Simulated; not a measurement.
# LaSe, r2SCAN: a self-consistent calculation at fixed positions

Program: an electronic-structure code (development build), plane waves with its own PAW datasets. The cell is a known structure type with other elements put in, then strained and with its atoms displaced. It was generated, and needn't be a real material.

## Input

Lengths are in Å, energies in eV and positions fractional. Keys for the starting density, mixing and convergence are left out.

```yaml
crystal:
  lattice:
    - [-0.058668, 3.226966, 3.061438]
    - [3.271321, -0.006759, 3.009529]
    - [3.266495, 3.170231, -0.001933]
  atoms:
    - { symbol: La, position: [0.962451, 0.05593, 0.989359] }
    - { symbol: Se, position: [0.620349, 0.430832, 0.478633] }
kpoints:
  mp_grid: { grid: [5, 5, 5], shift: [0.0, 0.0, 0.5] }
magnetization:
  spin_polarized: false
scf:
  occupations: { method: fermi_dirac }
  lower_state_search: "off"
hamiltonian:
  pseudopotentials: { kind: paw }
  xc: r2scan
basis:
  ecutwfc: 500
```

## Result

- Free energy: -11746.4501 eV per cell, -5873.2251 eV per atom (its zero depends on the PAW datasets)
- Energy extrapolated to zero smearing: -11746.4157 eV per cell
- Valence electrons: 27
- k-points at the start of the run: 63
- Spin: not polarised

Electrons near each atom are the smooth valence density's integral over a sphere (radii in Å: La 1.40, Se 1.40). The spheres may overlap, only waves up to 11 Å⁻¹ are summed, and the values aren't ionic charges.

| Atom | Electrons |
|---|---|
| La 1 | 8.22 |
| Se 2 | 15.19 |

Long-wave Fourier components of the smooth valence density, as the integral over the cell of the density times exp(-iG·r), in electrons:

| h k l | d, Å | Re | Im |
|---|---|---|---|
| 1 0 0 | 3.728 | -3.69 | 9.83 |
| 0 1 0 | 3.645 | -6.14 | -7.03 |
| 0 0 1 | 3.642 | -6.89 | -1.30 |
| 1 1 1 | 3.640 | -6.78 | 2.05 |
| 0 1 1 | 3.297 | 14.2 | 4.94 |
| 1 0 1 | 3.201 | 13.5 | -5.32 |
| 1 1 0 | 3.036 | 14.5 | -3.94 |
| 1 -1 0 | 2.319 | 5.25 | -7.03 |
| 1 1 2 | 2.275 | 10.9 | -0.44 |
| 1 0 -1 | 2.252 | 7.57 | -6.41 |
| 2 1 1 | 2.220 | 7.02 | -6.58 |
| 1 2 1 | 2.215 | 10.2 | 1.30 |
| 0 1 -1 | 2.186 | 9.83 | 1.71 |
| 1 -1 -1 | 1.990 | -0.59 | 8.16 |

This state isn't known to be the ground state.
